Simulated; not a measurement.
# Nd4Sb4Pd4, a composed functional: a self-consistent calculation at fixed positions

Program: an electronic-structure code (development build), plane waves with its own PAW datasets. The cell is a known structure type with other elements put in, then strained and with its atoms displaced. It was generated, and needn't be a real material.

## Input

Lengths are in Å, energies in eV and positions fractional. Keys for the starting density, mixing and convergence are left out.

```yaml
crystal:
  lattice:
    - [2.229024, 3.878526, 0.020403]
    - [-4.480705, 0.013075, 0.014768]
    - [-0.05313, 0.115432, 16.019323]
  atoms:
    - { symbol: Nd, position: [0.029755, 0.065467, 0.008091] }
    - { symbol: Nd, position: [0.998439, 0.017804, 0.504537] }
    - { symbol: Sb, position: [0.67643, 0.363801, 0.116787] }
    - { symbol: Sb, position: [0.31715, 0.667919, 0.609536] }
    - { symbol: Sb, position: [0.651589, 0.305089, 0.393575] }
    - { symbol: Sb, position: [0.329303, 0.699486, 0.875612] }
    - { symbol: Pd, position: [0.651302, 0.365151, 0.662008] }
    - { symbol: Pd, position: [0.356226, 0.663337, 0.156795] }
    - { symbol: Pd, position: [0.678313, 0.340681, 0.839262] }
    - { symbol: Pd, position: [0.303015, 0.604798, 0.34722] }
    - { symbol: Nd, position: [0.036112, 0.018193, 0.248604] }
    - { symbol: Nd, position: [0.963936, 0.010277, 0.752007] }
kpoints:
  mp_grid: { grid: [5, 5, 2], shift: [0.0, 0.5, 0.5] }
magnetization:
  spin_polarized: false
scf:
  occupations: { method: fermi_dirac }
  lower_state_search: "off"
hamiltonian:
  pseudopotentials: { kind: paw }
  xc: { exchange: { pbe: 0.65, rpw86: 0.35 }, correlation: vwn5 }
basis:
  ecutwfc: 420
```

## Result

- Free energy: -84094.4069 eV per cell, -7007.8672 eV per atom (its zero depends on the PAW datasets)
- Energy extrapolated to zero smearing: -84093.4436 eV per cell
- Valence electrons: 188
- k-points at the start of the run: 25
- Spin: not polarised

Electrons near each atom are the smooth valence density's integral over a sphere (radii in Å: Nd 1.40, Sb 1.40, Pd 1.40). The spheres may overlap, only waves up to 11 Å⁻¹ are summed, and the values aren't ionic charges.

| Atom | Electrons |
|---|---|
| Nd 1 | 11.57 |
| Nd 2 | 11.63 |
| Sb 3 | 13.48 |
| Sb 4 | 13.40 |
| Sb 5 | 13.40 |
| Sb 6 | 13.41 |
| Pd 7 | 17.48 |
| Pd 8 | 17.53 |
| Pd 9 | 17.56 |
| Pd 10 | 17.47 |
| Nd 11 | 11.63 |
| Nd 12 | 11.67 |

Long-wave Fourier components of the smooth valence density, as its integral over the cell times exp(-iG·r), in electrons:

| h k l | d, Å | Re | Im |
|---|---|---|---|
| 0 0 1 | 16.018 | -1.52 | 1.24 |
| 0 0 2 | 8.009 | -19.9 | -1.47 |
| 0 0 3 | 5.339 | -5.91 | -6.01 |
| 0 0 4 | 4.005 | -44.0 | -2.95 |
| 0 1 0 | 3.891 | -20.6 | -6.38 |
| 1 0 0 | 3.885 | -14.0 | -2.64 |
| 1 -1 0 | 3.872 | -9.99 | 3.01 |
| 0 1 1 | 3.792 | 11.9 | 2.35 |
| 1 0 1 | 3.788 | -18.9 | 1.07 |
| 0 1 -1 | 3.770 | -7.96 | -1.53 |
| 1 -1 1 | 3.765 | 15.4 | -4.45 |
| 1 0 -1 | 3.763 | 18.8 | 2.30 |
| 1 -1 -1 | 3.762 | -17.2 | 3.96 |
| 0 1 2 | 3.518 | 14.2 | 0.03 |

This state isn't known to be the ground state.
